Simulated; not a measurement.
# S2CrCu, BLYP: a self-consistent calculation at fixed positions

Program: an electronic-structure code (development build), plane waves with its own PAW datasets. The cell matches entry 1537383 of the Crystallography Open Database, at 0.980 times its volume per atom.

## Input

Lengths are in Å, energies in eV and positions fractional. Keys for the starting density, mixing and convergence are left out.

```yaml
crystal:
  lattice:
    - [1.734438, 3.004134, 0.0]
    - [-1.734438, 3.004134, 0.0]
    - [-1.734438, 1.001375, 6.248347]
  atoms:
    - { symbol: S, position: [0.26, 0.48, 0.78] }
    - { symbol: Cr, position: [0.86, 0.28, 0.58] }
    - { symbol: S, position: [0.13, 0.74, 0.39] }
    - { symbol: Cu, position: [0.0, 0.0, 0.0] }
kpoints:
  mp_grid: { grid: [6, 6, 3], shift: [0.0, 0.0, 0.0] }
magnetization:
  spin_polarized: false
scf:
  occupations: { method: fermi_dirac }
  lower_state_search: "off"
hamiltonian:
  pseudopotentials: { kind: paw }
  xc: blyp
basis:
  ecutwfc: 420
```

## Result

- Free energy: -11832.6578 eV per cell, -2958.1644 eV per atom (its zero depends on the PAW datasets)
- Energy extrapolated to zero smearing: -11832.6164 eV per cell
- Valence electrons: 45
- k-points at the start of the run: 34
- Spin: not polarised

Electrons near each atom are the smooth valence density's integral over a sphere (radii in Å: S 1.32, Cr 1.40, Cu 1.40). The spheres may overlap, only waves up to 11 Å⁻¹ are summed, and the values aren't ionic charges.

| Atom | Electrons |
|---|---|
| S 1 | 5.67 |
| Cr 2 | 13.84 |
| S 3 | 5.57 |
| Cu 4 | 18.47 |

Long-wave Fourier components of the smooth valence density, as its integral over the cell times exp(-iG·r), in electrons:

| h k l | d, Å | Re | Im |
|---|---|---|---|
| 0 0 1 | 6.248 | 3.80 | 7.71 |
| 0 0 2 | 3.124 | 17.9 | -4.33 |
| 1 0 0 | 2.966 | 22.1 | 2.76 |
| 0 1 1 | 2.966 | 22.1 | 2.76 |
| 1 1 0 | 2.966 | 22.1 | -2.76 |
| 0 1 0 | 2.861 | 9.99 | -6.88 |
| 1 0 -1 | 2.861 | 9.99 | -6.88 |
| 1 1 1 | 2.861 | 9.99 | 6.88 |
| 1 0 1 | 2.529 | 5.63 | -3.27 |
| 0 1 2 | 2.529 | 5.63 | -3.27 |
| 1 1 -1 | 2.529 | 5.63 | 3.27 |
| 0 1 -1 | 2.344 | 9.04 | 7.55 |
| 1 0 -2 | 2.344 | 9.04 | 7.55 |
| 1 1 2 | 2.344 | 9.04 | -7.55 |

This state isn't known to be the ground state.
